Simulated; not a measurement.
# Hf2Si2Br8, PBE: a self-consistent calculation at fixed positions

Program: an electronic-structure code (development build), plane waves with its own PAW datasets. The cell is a slab in vacuum. It was generated, and needn't be a real material.

## Input

Lengths are in Å, energies in eV and positions fractional. Keys for the starting density, mixing and convergence are left out.

```yaml
crystal:
  lattice:
    - [7.329498, 0.0, 0.0]
    - [-3.050617, -6.671686, 0.0]
    - [0.0, 0.0, 19.53893912]
  atoms:
    - { symbol: Hf, position: [0.889237, 0.293698, 0.47764727] }
    - { symbol: Hf, position: [0.466781, 0.329712, 0.64142368] }
    - { symbol: Si, position: [0.458566, 0.856032, 0.4788518] }
    - { symbol: Si, position: [0.937398, 0.840388, 0.63816954] }
    - { symbol: Br, position: [0.836039, 0.567889, 0.579106] }
    - { symbol: Br, position: [0.337678, 0.541584, 0.52817781] }
    - { symbol: Br, position: [0.189824, 0.241936, 0.37144928] }
    - { symbol: Br, position: [0.179675, 0.756585, 0.40575892] }
    - { symbol: Br, position: [0.540706, 0.087318, 0.53820755] }
    - { symbol: Br, position: [0.675588, 0.38688, 0.35857632] }
    - { symbol: Br, position: [0.66932, 0.895014, 0.41216178] }
    - { symbol: Br, position: [0.987482, 0.100646, 0.57223079] }
kpoints:
  mp_grid: { grid: [3, 3, 1], shift: [0.0, 0.5, 0.0] }
magnetization:
  spin_polarized: false
scf:
  occupations: { method: fermi_dirac }
hamiltonian:
  pseudopotentials: { kind: paw }
  xc: pbe
basis:
  ecutwfc: 420
```

## Result

- Free energy: -54974.5648 eV per cell, -4581.2137 eV per atom (its zero depends on the PAW datasets)
- Energy extrapolated to zero smearing: -54974.4132 eV per cell
- Valence electrons: 116
- k-points at the start of the run: 5
- Spin: not polarised

Electrons near each atom are the smooth valence density's integral over a sphere (radii in Å: Hf 1.40, Si 1.40, Br 1.40). The spheres may overlap, only waves up to 11 Å⁻¹ are summed, and the values aren't ionic charges.

| Atom | Electrons |
|---|---|
| Hf 1 | 23.69 |
| Hf 2 | 23.62 |
| Si 3 | 4.66 |
| Si 4 | 3.43 |
| Br 5 | 6.28 |
| Br 6 | 6.14 |
| Br 7 | 5.96 |
| Br 8 | 6.06 |
| Br 9 | 6.51 |
| Br 10 | 5.96 |
| Br 11 | 6.35 |
| Br 12 | 6.29 |

Long-wave Fourier components of the smooth valence density, as its integral over the cell times exp(-iG·r), in electrons:

| h k l | d, Å | Re | Im |
|---|---|---|---|
| 0 0 1 | 19.539 | -93.9 | 10.0 |
| 0 0 2 | 9.770 | 44.0 | -10.9 |
| 0 1 0 | 6.672 | -14.8 | -41.1 |
| 1 0 0 | 6.666 | -5.60 | 11.9 |
| 0 0 3 | 6.513 | -0.12 | 1.57 |
| 0 1 1 | 6.314 | 19.7 | 25.9 |
| 0 1 -1 | 6.314 | 0.66 | 38.4 |
| 1 0 1 | 6.309 | 1.33 | -27.4 |
| 1 0 -1 | 6.309 | -3.85 | 2.78 |
| 1 -1 0 | 6.170 | -3.99 | -3.42 |
| 1 -1 1 | 5.883 | 26.3 | 11.5 |
| 1 -1 -1 | 5.883 | -4.90 | -21.1 |
| 0 1 2 | 5.510 | -12.1 | -4.25 |
| 0 1 -2 | 5.510 | 11.4 | -20.9 |

This state isn't known to be the ground state.
